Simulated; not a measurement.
# InAg2Ce, a composed functional: a self-consistent calculation at fixed positions

Program: an electronic-structure code (development build), plane waves with its own PAW datasets. The cell is strained, with displaced atoms. It was generated, and needn't be a real material.

## Input

Lengths are in Å, energies in eV and positions fractional. Keys for the starting density, mixing and convergence are left out.

```yaml
crystal:
  lattice:
    - [-0.030741, 3.618833, 3.561972]
    - [3.584189, -0.026168, 3.557399]
    - [3.618125, 3.648195, -0.060104]
  atoms:
    - { symbol: In, position: [0.518764, 0.468543, 0.536841] }
    - { symbol: Ag, position: [0.272031, 0.243954, 0.241274] }
    - { symbol: Ag, position: [0.750015, 0.743526, 0.755637] }
    - { symbol: Ce, position: [0.978683, 0.984089, 0.99] }
kpoints:
  mp_grid: { grid: [4, 4, 4], shift: [0.0, 0.5, 0.0] }
magnetization:
  spin_polarized: false
scf:
  occupations: { method: fermi_dirac }
  lower_state_search: "off"
hamiltonian:
  pseudopotentials: { kind: paw }
  xc:
    exchange: { pbe: { weight: 1.0, kappa: 1.186, mu: 0.1614 } }
    correlation: pbesol
basis:
  ecutwfc: 420
```

## Result

- Free energy: -27204.4773 eV per cell, -6801.1193 eV per atom (its zero depends on the PAW datasets)
- Energy extrapolated to zero smearing: -27204.3483 eV per cell
- Valence electrons: 63
- k-points at the start of the run: 32
- Spin: not polarised

Electrons near each atom are the smooth valence density's integral over a sphere (radii in Å: In 1.40, Ag 1.40, Ce 1.40). The spheres may overlap, only waves up to 11 Å⁻¹ are summed, and the values aren't ionic charges.

| Atom | Electrons |
|---|---|
| In 1 | 11.42 |
| Ag 2 | 18.08 |
| Ag 3 | 18.08 |
| Ce 4 | 9.32 |

Long-wave Fourier components of the smooth valence density, as its integral over the cell times exp(-iG·r), in electrons:

| h k l | d, Å | Re | Im |
|---|---|---|---|
| 0 0 1 | 4.225 | -0.92 | 2.68 |
| 1 0 0 | 4.179 | -4.66 | 2.22 |
| 0 1 0 | 4.172 | -2.46 | -1.18 |
| 1 1 1 | 4.132 | -2.02 | 3.47 |
| 1 0 1 | 3.646 | -14.3 | -0.10 |
| 0 1 1 | 3.616 | -13.7 | -0.71 |
| 1 1 0 | 3.589 | -13.8 | 2.93 |
| 0 1 -1 | 2.578 | 31.4 | 3.47 |
| 1 0 -1 | 2.571 | 31.7 | -0.78 |
| 1 1 2 | 2.568 | 31.2 | -1.48 |
| 1 -1 0 | 2.567 | 31.4 | -4.29 |
| 2 1 1 | 2.538 | 30.8 | -2.31 |
| 1 2 1 | 2.525 | 31.1 | 1.93 |
| 1 0 2 | 2.207 | -2.72 | 3.59 |

This state isn't known to be the ground state.
